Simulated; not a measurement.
# OLi, a composed functional: a self-consistent calculation at fixed positions

Program: an electronic-structure code (development build), plane waves with its own PAW datasets. The system is an isolated atom, molecule or cluster in a periodic box.

## Input

Lengths are in Å, energies in eV and positions fractional. Keys for the starting density, mixing and convergence are left out.

```yaml
crystal:
  lattice:
    - [12.420552, 0.0, 0.0]
    - [0.0, 10.687455, 0.0]
    - [0.0, 0.0, 11.916116]
  atoms:
    - { symbol: O, position: [0.096396, 0.712838, 0.643922] }
    - { symbol: Li, position: [0.161771, 0.795129, 0.492429] }
kpoints:
  mp_grid: { grid: [1, 1, 1], shift: [0.0, 0.0, 0.0] }
magnetization:
  spin_polarized: false
scf:
  occupations: { method: fermi_dirac }
  lower_state_search: "off"
hamiltonian:
  pseudopotentials: { kind: paw }
  xc: { exchange: { pbe: 0.27, rpbe: 0.73 }, correlation: pbesol }
basis:
  ecutwfc: 420
```

## Result

- Free energy: -771.5161 eV per cell, -385.7581 eV per atom (its zero depends on the PAW datasets)
- Energy extrapolated to zero smearing: -771.3941 eV per cell
- Valence electrons: 9
- k-points at the start of the run: 1
- Spin: not polarised

Electrons near each atom are the smooth valence density's integral over a sphere (radii in Å: O 0.95, Li 1.40). The spheres may overlap, only waves up to 11 Å⁻¹ are summed, and the values aren't ionic charges.

| Atom | Electrons |
|---|---|
| O 1 | 5.27 |
| Li 2 | 2.28 |

Long-wave Fourier components of the smooth valence density, as its integral over the cell times exp(-iG·r), in electrons:

| h k l | d, Å | Re | Im |
|---|---|---|---|
| 1 0 0 | 12.421 | 6.57 | -5.61 |
| 0 0 1 | 11.916 | -6.28 | 5.07 |
| 0 1 0 | 10.688 | -0.90 | 8.43 |
| 1 0 1 | 8.599 | -1.61 | 8.15 |
| 1 0 -1 | 8.599 | -7.21 | 0.04 |
| 1 1 0 | 8.101 | 4.39 | 6.50 |
| 1 -1 0 | 8.101 | -6.14 | -5.82 |
| 0 1 1 | 7.956 | -4.43 | -7.04 |
| 0 1 -1 | 7.956 | 5.07 | -4.76 |
| 1 1 1 | 6.700 | -7.88 | -2.44 |
| 1 1 -1 | 6.700 | 0.99 | -5.88 |
| 1 -1 1 | 6.700 | 7.43 | 0.59 |
| 1 -1 -1 | 6.700 | 1.10 | 7.65 |
| 2 0 0 | 6.210 | 1.19 | -7.56 |

This state isn't known to be the ground state.
